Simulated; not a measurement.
# F4Be2Co2, PBE: a self-consistent calculation at fixed positions

Program: an electronic-structure code (development build), plane waves with its own PAW datasets. The cell is a known structure type with other elements put in, at an estimated volume. It was generated, and needn't be a real material.

## Input

Lengths are in Å, energies in eV and positions fractional. Keys for the starting density, mixing and convergence are left out.

```yaml
crystal:
  lattice:
    - [3.291716, 0.0, 0.0]
    - [0.0, 3.291716, 0.0]
    - [0.0, 0.0, 6.830462]
  atoms:
    - { symbol: F, position: [0.75, 0.25, 0.0] }
    - { symbol: F, position: [0.25, 0.75, 0.0] }
    - { symbol: Be, position: [0.25, 0.25, 0.6598] }
    - { symbol: Be, position: [0.75, 0.75, 0.3402] }
    - { symbol: Co, position: [0.25, 0.25, 0.0768] }
    - { symbol: Co, position: [0.75, 0.75, 0.9232] }
    - { symbol: F, position: [0.25, 0.25, 0.3188] }
    - { symbol: F, position: [0.75, 0.75, 0.6812] }
kpoints:
  mp_grid: { grid: [6, 6, 3], shift: [0.5, 0.5, 0.5] }
magnetization:
  spin_polarized: false
scf:
  occupations: { method: fermi_dirac }
  lower_state_search: "off"
hamiltonian:
  pseudopotentials: { kind: paw }
  xc: pbe
basis:
  ecutwfc: 420
```

## Result

- Free energy: -13652.6817 eV per cell, -1706.5852 eV per atom (its zero depends on the PAW datasets)
- Energy extrapolated to zero smearing: -13652.5980 eV per cell
- Valence electrons: 66
- k-points at the start of the run: 12
- Spin: not polarised

Electrons near each atom are the smooth valence density's integral over a sphere (radii in Å: F 0.96, Be 1.31, Co 1.39). The spheres may overlap, only waves up to 11 Å⁻¹ are summed, and the values aren't ionic charges.

| Atom | Electrons |
|---|---|
| F 1 | 7.17 |
| F 2 | 7.17 |
| Be 3 | 1.25 |
| Be 4 | 1.25 |
| Co 5 | 20.34 |
| Co 6 | 20.34 |
| F 7 | 6.83 |
| F 8 | 6.83 |

Long-wave Fourier components of the smooth valence density, as its integral over the cell times exp(-iG·r), in electrons:

| h k l | d, Å | Re | Im |
|---|---|---|---|
| 0 0 1 | 6.830 | 34.2 | 0.00 |
| 0 0 2 | 3.415 | 18.5 | 0.00 |
| 0 1 1 | 2.965 | -20.6 | 0.00 |
| 0 1 -1 | 2.965 | 20.6 | 0.00 |
| 1 0 1 | 2.965 | -20.6 | 0.00 |
| 1 0 -1 | 2.965 | 20.6 | 0.00 |
| 0 1 2 | 2.370 | -11.1 | 0.00 |
| 0 1 -2 | 2.370 | 11.1 | 0.00 |
| 1 0 2 | 2.370 | -11.1 | 0.00 |
| 1 0 -2 | 2.370 | 11.1 | 0.00 |
| 1 1 0 | 2.328 | -22.2 | 0.00 |
| 1 -1 0 | 2.328 | 22.2 | 0.00 |
| 0 0 3 | 2.277 | 20.2 | 0.00 |
| 1 1 1 | 2.203 | -6.25 | 0.00 |

This state isn't known to be the ground state.
